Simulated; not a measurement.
# Ti4P4, PBE: a self-consistent calculation at fixed positions

Program: an electronic-structure code (development build), plane waves with its own PAW datasets. The cell matches entry 9008969 of the Crystallography Open Database, at 0.971 times its volume per atom.

## Input

Lengths are in Å, energies in eV and positions fractional. Keys for the starting density, mixing and convergence are left out.

```yaml
crystal:
  lattice:
    - [3.478392, 0.0, 0.0]
    - [-1.739196, 3.012379, 0.0]
    - [0.0, 0.0, 11.634247]
  atoms:
    - { symbol: Ti, position: [0.33333, 0.66667, 0.125] }
    - { symbol: Ti, position: [0.66666, 0.33333, 0.625] }
    - { symbol: Ti, position: [0.33333, 0.66667, 0.375] }
    - { symbol: Ti, position: [0.66667, 0.33334, 0.875] }
    - { symbol: P, position: [0.0, 0.0, 0.0] }
    - { symbol: P, position: [0.0, 0.0, 0.5] }
    - { symbol: P, position: [0.66667, 0.33333, 0.25] }
    - { symbol: P, position: [0.33334, 0.66667, 0.75] }
kpoints:
  mp_grid: { grid: [6, 6, 2], shift: [0.0, 0.0, 0.5] }
magnetization:
  spin_polarized: false
scf:
  occupations: { method: gaussian, width: 0.0188 }
  lower_state_search: "off"
hamiltonian:
  pseudopotentials: { kind: paw }
  xc: pbe
basis:
  ecutwfc: 420
```

## Result

- Free energy: -13030.7849 eV per cell, -1628.8481 eV per atom (its zero depends on the PAW datasets)
- Energy extrapolated to zero smearing: -13030.7841 eV per cell
- Valence electrons: 68
- k-points at the start of the run: 7
- Spin: not polarised

Electrons near each atom are the smooth valence density's integral over a sphere (radii in Å: Ti 1.40, P 1.39). The spheres may overlap, only waves up to 11 Å⁻¹ are summed, and the values aren't ionic charges.

| Atom | Electrons |
|---|---|
| Ti 1 | 11.18 |
| Ti 2 | 11.18 |
| Ti 3 | 11.18 |
| Ti 4 | 11.18 |
| P 5 | 4.90 |
| P 6 | 4.90 |
| P 7 | 4.89 |
| P 8 | 4.89 |

Long-wave Fourier components of the smooth valence density, as its integral over the cell times exp(-iG·r), in electrons:

| h k l | d, Å | Re | Im |
|---|---|---|---|
| 0 0 2 | 5.817 | -0.05 | 0.00 |
| 0 1 0 | 3.012 | -12.8 | 0.00 |
| 1 0 0 | 3.012 | -12.8 | 0.00 |
| 1 -1 0 | 3.012 | -12.8 | 0.00 |
| 0 1 1 | 2.916 | 14.5 | 0.00 |
| 0 1 -1 | 2.916 | -14.5 | 0.00 |
| 1 0 1 | 2.916 | -14.5 | 0.00 |
| 1 0 -1 | 2.916 | 14.5 | 0.00 |
| 1 -1 1 | 2.916 | 14.5 | 0.00 |
| 1 -1 -1 | 2.916 | -14.5 | 0.00 |
| 0 0 4 | 2.909 | -21.5 | 0.00 |
| 0 1 2 | 2.675 | 4.08 | 0.00 |
| 0 1 -2 | 2.675 | 4.08 | 0.00 |
| 1 0 2 | 2.675 | 4.08 | 0.00 |

This state isn't known to be the ground state.
